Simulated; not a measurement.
# Al2Hf2F8, PBE: a self-consistent calculation at fixed positions

Program: an electronic-structure code (development build), plane waves with its own PAW datasets. The cell is a known structure type with other elements put in, then strained and with its atoms displaced. It was generated, and needn't be a real material.

## Input

Lengths are in Å, energies in eV and positions fractional. Keys for the starting density, mixing and convergence are left out.

```yaml
crystal:
  lattice:
    - [3.603408, -0.089971, 0.002746]
    - [1.987839, -7.695339, -0.030019]
    - [-0.004, -0.022102, -5.207488]
  atoms:
    - { symbol: Al, position: [0.577136, 0.832407, 0.749628] }
    - { symbol: Al, position: [0.421397, 0.170373, 0.264626] }
    - { symbol: Hf, position: [0.186494, 0.611196, 0.24932] }
    - { symbol: Hf, position: [0.806919, 0.384399, 0.760571] }
    - { symbol: F, position: [0.685516, 0.662366, 0.992996] }
    - { symbol: F, position: [0.330521, 0.337029, 0.498415] }
    - { symbol: F, position: [0.323444, 0.339429, 0.006405] }
    - { symbol: F, position: [0.674768, 0.656872, 0.511527] }
    - { symbol: F, position: [0.078855, 0.834795, 0.746703] }
    - { symbol: F, position: [0.921959, 0.162881, 0.253792] }
    - { symbol: F, position: [0.498951, 0.998883, 0.985619] }
    - { symbol: F, position: [0.503486, 0.001536, 0.497029] }
kpoints:
  mp_grid: { grid: [5, 3, 4], shift: [0.5, 0.5, 0.5] }
magnetization:
  spin_polarized: false
scf:
  occupations: { method: fermi_dirac }
  lower_state_search: "off"
hamiltonian:
  pseudopotentials: { kind: paw }
  xc: pbe
basis:
  ecutwfc: 420
```

## Result

- Free energy: -38988.7058 eV per cell, -3249.0588 eV per atom (its zero depends on the PAW datasets)
- Energy extrapolated to zero smearing: -38988.5986 eV per cell
- Valence electrons: 114
- k-points at the start of the run: 30
- Spin: not polarised

Electrons near each atom are the smooth valence density's integral over a sphere (radii in Å: Al 1.40, Hf 1.40, F 0.96). The spheres may overlap, only waves up to 11 Å⁻¹ are summed, and the values aren't ionic charges.

| Atom | Electrons |
|---|---|
| Al 1 | 4.57 |
| Al 2 | 4.44 |
| Hf 3 | 23.93 |
| Hf 4 | 23.95 |
| F 5 | 6.82 |
| F 6 | 6.82 |
| F 7 | 6.81 |
| F 8 | 6.80 |
| F 9 | 6.83 |
| F 10 | 6.82 |
| F 11 | 6.80 |
| F 12 | 6.83 |

Long-wave Fourier components of the smooth valence density, as its integral over the cell times exp(-iG·r), in electrons:

| h k l | d, Å | Re | Im |
|---|---|---|---|
| 0 1 0 | 7.643 | -28.2 | -0.57 |
| 0 0 1 | 5.207 | 1.14 | 0.85 |
| 0 1 1 | 4.320 | 12.5 | 0.14 |
| 0 1 -1 | 4.287 | -14.9 | -1.03 |
| 0 2 0 | 3.822 | 1.18 | -0.04 |
| 1 1 0 | 3.543 | -2.24 | 0.76 |
| 1 0 0 | 3.466 | 1.24 | 0.59 |
| 0 2 1 | 3.093 | -44.2 | 0.73 |
| 0 2 -1 | 3.069 | 44.2 | 2.41 |
| 1 2 0 | 3.011 | -19.6 | -1.53 |
| 1 1 1 | 2.930 | 27.5 | -0.56 |
| 1 1 -1 | 2.929 | -28.1 | -1.56 |
| 1 0 -1 | 2.890 | 28.2 | 2.14 |
| 1 0 1 | 2.881 | -26.6 | -0.32 |

This state isn't known to be the ground state.
